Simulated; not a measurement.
# NCo, HSE06: a self-consistent calculation at fixed positions

Program: an electronic-structure code (development build), plane waves with its own PAW datasets. The cell is a known structure type with other elements put in, at an estimated volume. It was generated, and needn't be a real material.

## Input

Lengths are in Å, energies in eV and positions fractional. Keys for the starting density, mixing and convergence are left out.

```yaml
crystal:
  lattice:
    - [0.0, 2.096356, 2.096356]
    - [2.096356, 0.0, 2.096356]
    - [2.096356, 2.096356, 0.0]
  atoms:
    - { symbol: "N", position: [0.0, 0.0, 0.0] }
    - { symbol: Co, position: [0.5, 0.5, 0.5], spin: 3.0 }
kpoints:
  mp_grid: { grid: [7, 7, 7], shift: [0, 0, 0] }
magnetization:
  spin_polarized: true
scf:
  occupations: { method: fermi_dirac }
hamiltonian:
  pseudopotentials: { kind: paw }
  xc: hse06
basis:
  ecutwfc: 420
```

## Result

- Free energy: -5507.2165 eV per cell, -2753.6082 eV per atom (its zero depends on the PAW datasets)
- Energy extrapolated to zero smearing: -5507.2105 eV per cell
- Valence electrons: 22
- k-points at the start of the run: 20
- Spin: collinear
- Total spin moment of the cell: about 2.0 μB

Electrons near each atom are the smooth valence density's integral over a sphere (radii in Å: N 1.02, Co 1.39). The spheres may overlap, only waves up to 11 Å⁻¹ are summed, and the values aren't ionic charges. The spin moments are the program's own, from other spheres that don't overlap.

| Atom | Electrons | Spin moment, μB |
|---|---|---|
| N 1 | 4.86 | -0.31 |
| Co 2 | 16.82 | 2.22 |

Long-wave Fourier components of the smooth valence density, as its integral over the cell times exp(-iG·r), in electrons:

| h k l | d, Å | Re | Im |
|---|---|---|---|
| 0 0 1 | 2.421 | -8.27 | 0.00 |
| 0 1 0 | 2.421 | -8.32 | 0.00 |
| 1 0 0 | 2.421 | -8.27 | 0.00 |
| 1 1 1 | 2.421 | -8.27 | 0.00 |
| 0 1 1 | 2.096 | 12.1 | 0.00 |
| 1 0 1 | 2.096 | 12.1 | 0.00 |
| 1 1 0 | 2.096 | 12.1 | 0.00 |
| 0 1 -1 | 1.482 | 8.06 | 0.00 |
| 1 0 -1 | 1.482 | 7.89 | 0.00 |
| 1 1 2 | 1.482 | 7.89 | 0.00 |
| 1 2 1 | 1.482 | 8.06 | 0.00 |
| 1 -1 0 | 1.482 | 8.06 | 0.00 |
| 2 1 1 | 1.482 | 7.89 | 0.00 |
| 0 1 2 | 1.264 | -4.93 | 0.00 |

This state isn't known to be the ground state. A hybrid can settle in a wrong state on a partly filled d or f shell, so these values are doubtful.
